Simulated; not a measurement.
# Zr4C8, r2SCAN: a self-consistent calculation at fixed positions

Program: an electronic-structure code (development build), plane waves with its own PAW datasets. The cell is a known structure type with other elements put in, at an estimated volume. It was generated, and needn't be a real material.

## Input

Lengths are in Å, energies in eV and positions fractional. Keys for the starting density, mixing and convergence are left out.

```yaml
crystal:
  lattice:
    - [5.348679, 0.0, 0.0]
    - [0.0, 5.348679, 0.0]
    - [0.0, 0.0, 5.348679]
  atoms:
    - { symbol: Zr, position: [0.25, 0.25, 0.25] }
    - { symbol: Zr, position: [0.75, 0.75, 0.25] }
    - { symbol: Zr, position: [0.25, 0.75, 0.75] }
    - { symbol: Zr, position: [0.75, 0.25, 0.75] }
    - { symbol: C, position: [0.9, 0.9, 0.9] }
    - { symbol: C, position: [0.1, 0.1, 0.9] }
    - { symbol: C, position: [0.9, 0.1, 0.1] }
    - { symbol: C, position: [0.1, 0.9, 0.1] }
    - { symbol: C, position: [0.6, 0.6, 0.6] }
    - { symbol: C, position: [0.4, 0.4, 0.6] }
    - { symbol: C, position: [0.6, 0.4, 0.4] }
    - { symbol: C, position: [0.4, 0.6, 0.4] }
kpoints:
  mp_grid: { grid: [4, 4, 4], shift: [0.0, 0.0, 0.0] }
magnetization:
  spin_polarized: false
scf:
  occupations: { method: tetrahedron }
  lower_state_search: "off"
hamiltonian:
  pseudopotentials: { kind: paw }
  xc: r2scan
basis:
  ecutwfc: 500
```

## Result

- Free energy: -18777.4274 eV per cell, -1564.7856 eV per atom (its zero depends on the PAW datasets)
- Valence electrons: 80
- k-points at the start of the run: 10
- Spin: not polarised

Electrons near each atom are the smooth valence density's integral over a sphere (radii in Å: Zr 1.40, C 1.06). The spheres may overlap, only waves up to 11 Å⁻¹ are summed, and the values aren't ionic charges.

| Atom | Electrons |
|---|---|
| Zr 1 | 10.48 |
| Zr 2 | 10.48 |
| Zr 3 | 10.48 |
| Zr 4 | 10.48 |
| C 5 | 4.75 |
| C 6 | 4.75 |
| C 7 | 4.75 |
| C 8 | 4.75 |
| C 9 | 4.75 |
| C 10 | 4.75 |
| C 11 | 4.75 |
| C 12 | 4.75 |

Long-wave Fourier components of the smooth valence density, as its integral over the cell times exp(-iG·r), in electrons:

| h k l | d, Å | Re | Im |
|---|---|---|---|
| 0 1 1 | 3.782 | 14.9 | 0.00 |
| 0 1 -1 | 3.782 | 14.9 | 0.00 |
| 1 0 1 | 3.782 | 14.9 | 0.00 |
| 1 0 -1 | 3.782 | 14.9 | 0.00 |
| 1 1 0 | 3.782 | 14.9 | 0.00 |
| 1 -1 0 | 3.782 | 14.9 | 0.00 |
| 1 1 1 | 3.088 | 0.00 | 20.1 |
| 1 1 -1 | 3.088 | 0.00 | -20.1 |
| 1 -1 1 | 3.088 | 0.00 | -20.1 |
| 1 -1 -1 | 3.088 | 0.00 | 20.1 |
| 0 0 2 | 2.674 | -16.0 | 0.00 |
| 0 2 0 | 2.674 | -16.0 | 0.00 |
| 2 0 0 | 2.674 | -16.0 | 0.00 |
| 1 1 2 | 2.184 | 2.04 | 0.00 |

This state isn't known to be the ground state.
